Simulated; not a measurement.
# TbO2, PBE: a self-consistent calculation at fixed positions

Program: an electronic-structure code (development build), plane waves with its own PAW datasets. The system is an isolated atom, molecule or cluster in a periodic box.

## Input

Lengths are in Å, energies in eV and positions fractional. Keys for the starting density, mixing and convergence are left out.

```yaml
crystal:
  lattice:
    - [13.138928, 0.0, 0.0]
    - [0.0, 13.138928, 0.0]
    - [0.0, 0.0, 13.138928]
  atoms:
    - { symbol: Tb, position: [0.5, 0.5, 0.5] }
    - { symbol: O, position: [0.5, 0.5, 0.673345278] }
    - { symbol: O, position: [0.5, 0.5, 0.326654722] }
kpoints:
  mp_grid: { grid: [1, 1, 1], shift: [0.0, 0.0, 0.0] }
magnetization:
  spin_polarized: false
scf:
  occupations: { method: fermi_dirac }
  lower_state_search: "off"
hamiltonian:
  pseudopotentials: { kind: paw }
  xc: pbe
total_charge: 1
basis:
  ecutwfc: 420
```

## Result

- Free energy: -11062.3446 eV per cell, -3687.4482 eV per atom (its zero depends on the PAW datasets)
- Energy extrapolated to zero smearing: -11061.9634 eV per cell
- Valence electrons: 30
- k-points at the start of the run: 1
- Spin: not polarised

Electrons near each atom are the smooth valence density's integral over a sphere (radii in Å: Tb 1.40, O 0.95). The spheres may overlap, only waves up to 11 Å⁻¹ are summed, and the values aren't ionic charges.

| Atom | Electrons |
|---|---|
| Tb 1 | 16.68 |
| O 2 | 5.23 |
| O 3 | 5.23 |

Long-wave Fourier components of the smooth valence density, as its integral over the cell times exp(-iG·r), in electrons:

| h k l | d, Å | Re | Im |
|---|---|---|---|
| 0 0 1 | 13.139 | -22.7 | 0.00 |
| 0 1 0 | 13.139 | -29.4 | 0.00 |
| 1 0 0 | 13.139 | -29.4 | 0.00 |
| 0 1 1 | 9.291 | 22.3 | 0.00 |
| 0 1 -1 | 9.291 | 22.3 | 0.00 |
| 1 0 1 | 9.291 | 22.3 | 0.00 |
| 1 0 -1 | 9.291 | 22.3 | 0.00 |
| 1 1 0 | 9.291 | 28.8 | 0.00 |
| 1 -1 0 | 9.291 | 28.8 | 0.00 |
| 1 1 1 | 7.586 | -21.8 | 0.00 |
| 1 1 -1 | 7.586 | -21.8 | 0.00 |
| 1 -1 1 | 7.586 | -21.8 | 0.00 |
| 1 -1 -1 | 7.586 | -21.8 | 0.00 |
| 0 0 2 | 6.569 | 9.20 | 0.00 |

This state isn't known to be the ground state.
